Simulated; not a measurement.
# In4Pd2Ca2, r2SCAN: a self-consistent calculation at fixed positions

Program: an electronic-structure code (development build), plane waves with its own PAW datasets. The cell is a known structure type with other elements put in, then strained and with its atoms displaced. It was generated, and needn't be a real material.

## Input

Lengths are in Å, energies in eV and positions fractional. Keys for the starting density, mixing and convergence are left out.

```yaml
crystal:
  lattice:
    - [4.357242, 0.006033, -0.003223]
    - [2.171517, -5.176569, 0.036381]
    - [0.005365, 0.053707, -7.258714]
  atoms:
    - { symbol: In, position: [0.354212, 0.255685, 0.939401] }
    - { symbol: In, position: [0.599702, 0.742229, 0.435769] }
    - { symbol: In, position: [0.595397, 0.775045, 0.046304] }
    - { symbol: In, position: [0.390913, 0.262743, 0.520928] }
    - { symbol: Pd, position: [0.7967, 0.40775, 0.748704] }
    - { symbol: Pd, position: [0.234845, 0.581688, 0.24223] }
    - { symbol: Ca, position: [0.077411, 0.844578, 0.738663] }
    - { symbol: Ca, position: [0.922591, 0.15198, 0.266471] }
kpoints:
  mp_grid: { grid: [5, 4, 3], shift: [0.5, 0.5, 0.0] }
magnetization:
  spin_polarized: false
scf:
  occupations: { method: methfessel_paxton, width: 0.0592 }
  lower_state_search: "off"
hamiltonian:
  pseudopotentials: { kind: paw }
  xc: r2scan
basis:
  ecutwfc: 500
```

## Result

- Free energy: -40066.2417 eV per cell, -5008.2802 eV per atom (its zero depends on the PAW datasets)
- Energy extrapolated to zero smearing: -40066.2417 eV per cell
- Valence electrons: 108
- k-points at the start of the run: 30
- Spin: not polarised

Electrons near each atom are the smooth valence density's integral over a sphere (radii in Å: In 1.40, Pd 1.40, Ca 1.40). The spheres may overlap, only waves up to 11 Å⁻¹ are summed, and the values aren't ionic charges.

| Atom | Electrons |
|---|---|
| In 1 | 11.67 |
| In 2 | 11.72 |
| In 3 | 11.69 |
| In 4 | 11.70 |
| Pd 5 | 17.41 |
| Pd 6 | 17.53 |
| Ca 7 | 8.51 |
| Ca 8 | 8.56 |

Long-wave Fourier components of the smooth valence density, as its integral over the cell times exp(-iG·r), in electrons:

| h k l | d, Å | Re | Im |
|---|---|---|---|
| 0 0 1 | 7.258 | -1.14 | -2.02 |
| 0 1 0 | 5.179 | -17.6 | -0.90 |
| 0 1 -1 | 4.246 | -13.5 | 1.57 |
| 0 1 1 | 4.187 | 15.7 | 1.33 |
| 1 0 0 | 4.020 | -10.7 | -3.12 |
| 1 1 0 | 4.012 | -2.22 | -1.51 |
| 0 0 2 | 3.629 | -11.1 | 4.23 |
| 1 0 1 | 3.527 | -12.7 | 2.77 |
| 1 1 -1 | 3.518 | -14.5 | 0.72 |
| 1 0 -1 | 3.506 | 13.5 | -6.28 |
| 1 1 1 | 3.505 | 7.72 | -1.77 |
| 0 1 -2 | 2.993 | 9.66 | -1.12 |
| 0 1 2 | 2.952 | 17.4 | -0.28 |
| 1 -1 0 | 2.710 | 4.43 | 4.54 |

This state isn't known to be the ground state.
